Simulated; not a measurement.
# Rh5Sr2B4, PBE: a self-consistent calculation at fixed positions

Program: an electronic-structure code (development build), plane waves with its own PAW datasets. The cell is strained, with displaced atoms. It was generated, and needn't be a real material.

## Input

Lengths are in Å, energies in eV and positions fractional. Keys for the starting density, mixing and convergence are left out.

```yaml
crystal:
  lattice:
    - [-5.406543, 0.004376, -0.008093]
    - [2.711767, -0.039461, 5.656374]
    - [2.699318, 4.881222, -0.028035]
  atoms:
    - { symbol: Rh, position: [0.243708, 0.507395, 0.457789] }
    - { symbol: Rh, position: [0.735572, 0.474519, 0.507415] }
    - { symbol: Rh, position: [0.016236, 0.995129, 0.504039] }
    - { symbol: Rh, position: [0.511281, 0.004029, 0.492689] }
    - { symbol: Rh, position: [0.508844, 0.991393, 0.995393] }
    - { symbol: Sr, position: [0.151224, 0.301964, 0.981157] }
    - { symbol: Sr, position: [0.858209, 0.717984, 0.004122] }
    - { symbol: B, position: [0.431737, 0.244642, 0.655807] }
    - { symbol: B, position: [0.794726, 0.271358, 0.323885] }
    - { symbol: B, position: [0.529721, 0.761122, 0.3209] }
    - { symbol: B, position: [0.193626, 0.741414, 0.669068] }
kpoints:
  mp_grid: { grid: [4, 3, 4], shift: [0.0, 0.5, 0.0] }
magnetization:
  spin_polarized: false
scf:
  occupations: { method: fermi_dirac }
  lower_state_search: "off"
hamiltonian:
  pseudopotentials: { kind: paw }
  xc: pbe
basis:
  ecutwfc: 420
```

## Result

- Free energy: -39731.4452 eV per cell, -3611.9496 eV per atom (its zero depends on the PAW datasets)
- Energy extrapolated to zero smearing: -39731.3873 eV per cell
- Valence electrons: 117
- k-points at the start of the run: 26
- Spin: not polarised

Electrons near each atom are the smooth valence density's integral over a sphere (radii in Å: Rh 1.40, Sr 1.40, B 1.15). The spheres may overlap, only waves up to 11 Å⁻¹ are summed, and the values aren't ionic charges.

| Atom | Electrons |
|---|---|
| Rh 1 | 16.85 |
| Rh 2 | 16.85 |
| Rh 3 | 16.80 |
| Rh 4 | 16.78 |
| Rh 5 | 16.66 |
| Sr 6 | 8.22 |
| Sr 7 | 8.21 |
| B 8 | 3.25 |
| B 9 | 3.16 |
| B 10 | 3.26 |
| B 11 | 3.07 |

Long-wave Fourier components of the smooth valence density, as its integral over the cell times exp(-iG·r), in electrons:

| h k l | d, Å | Re | Im |
|---|---|---|---|
| 0 1 0 | 5.652 | 10.8 | -0.52 |
| 0 0 1 | 4.883 | -31.9 | -2.48 |
| 1 -1 0 | 4.380 | -10.6 | 0.40 |
| 1 0 -1 | 4.367 | -4.62 | -0.20 |
| 1 -1 -1 | 4.355 | -9.55 | 1.98 |
| 1 0 0 | 4.352 | -8.83 | -0.39 |
| 0 1 -1 | 3.719 | 7.96 | -0.25 |
| 0 1 1 | 3.671 | 9.84 | 5.09 |
| 1 -2 0 | 2.961 | -12.8 | -0.42 |
| 1 1 -1 | 2.952 | -22.7 | 0.49 |
| 1 -2 -1 | 2.941 | -17.2 | 2.62 |
| 1 1 0 | 2.935 | -14.6 | 1.22 |
| 0 2 0 | 2.826 | 37.7 | 4.76 |
| 1 -1 1 | 2.718 | 2.24 | 3.77 |

This state isn't known to be the ground state.
